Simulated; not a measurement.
# Lu2Ge2Au2, PBE: a self-consistent calculation at fixed positions

Program: an electronic-structure code (development build), plane waves with its own PAW datasets. The cell is a known structure type with other elements put in, then strained and with its atoms displaced. It was generated, and needn't be a real material.

## Input

Lengths are in Å, energies in eV and positions fractional. Keys for the starting density, mixing and convergence are left out.

```yaml
crystal:
  lattice:
    - [2.079027, 3.62254, -0.0199]
    - [-2.140021, 3.657755, -0.017657]
    - [-0.003759, -0.036339, 7.026363]
  atoms:
    - { symbol: Lu, position: [0.006066, 0.028807, 0.986408] }
    - { symbol: Lu, position: [0.026335, 0.984103, 0.503771] }
    - { symbol: Ge, position: [0.400428, 0.345901, 0.300081] }
    - { symbol: Ge, position: [0.354724, 0.328487, 0.741376] }
    - { symbol: Au, position: [0.6791, 0.668378, 0.225781] }
    - { symbol: Au, position: [0.690483, 0.680688, 0.802746] }
kpoints:
  mp_grid: { grid: [5, 5, 3], shift: [0.0, 0.5, 0.0] }
magnetization:
  spin_polarized: false
scf:
  occupations: { method: fermi_dirac }
  lower_state_search: "off"
hamiltonian:
  pseudopotentials: { kind: paw }
  xc: pbe
basis:
  ecutwfc: 420
```

## Result

- Free energy: -64356.4109 eV per cell, -10726.0685 eV per atom (its zero depends on the PAW datasets)
- Energy extrapolated to zero smearing: -64356.3888 eV per cell
- Valence electrons: 116
- k-points at the start of the run: 38
- Spin: not polarised

Electrons near each atom are the smooth valence density's integral over a sphere (radii in Å: Lu 1.40, Ge 1.40, Au 1.40). The spheres may overlap, only waves up to 11 Å⁻¹ are summed, and the values aren't ionic charges.

| Atom | Electrons |
|---|---|
| Lu 1 | 23.11 |
| Lu 2 | 23.01 |
| Ge 3 | 13.50 |
| Ge 4 | 13.44 |
| Au 5 | 18.26 |
| Au 6 | 18.33 |

Long-wave Fourier components of the smooth valence density, as the integral over the cell of the density times exp(-iG·r), in electrons:

| h k l | d, Å | Re | Im |
|---|---|---|---|
| 0 0 1 | 7.026 | 3.46 | 2.35 |
| 0 1 0 | 3.677 | 14.1 | 4.37 |
| 1 1 0 | 3.640 | 15.8 | -5.77 |
| 1 0 0 | 3.624 | 11.7 | 6.23 |
| 0 0 2 | 3.513 | -4.84 | 11.6 |
| 0 1 -1 | 3.263 | -2.11 | -0.28 |
| 0 1 1 | 3.252 | 0.43 | 7.11 |
| 1 1 -1 | 3.245 | -3.22 | -7.86 |
| 1 0 -1 | 3.229 | -1.84 | 5.45 |
| 1 1 1 | 3.218 | -4.80 | -13.8 |
| 1 0 1 | 3.212 | 3.42 | 14.5 |
| 0 1 -2 | 2.545 | 45.2 | -1.26 |
| 1 1 -2 | 2.541 | 46.4 | -5.60 |
| 0 1 2 | 2.535 | 47.1 | -4.62 |

This state isn't known to be the ground state.
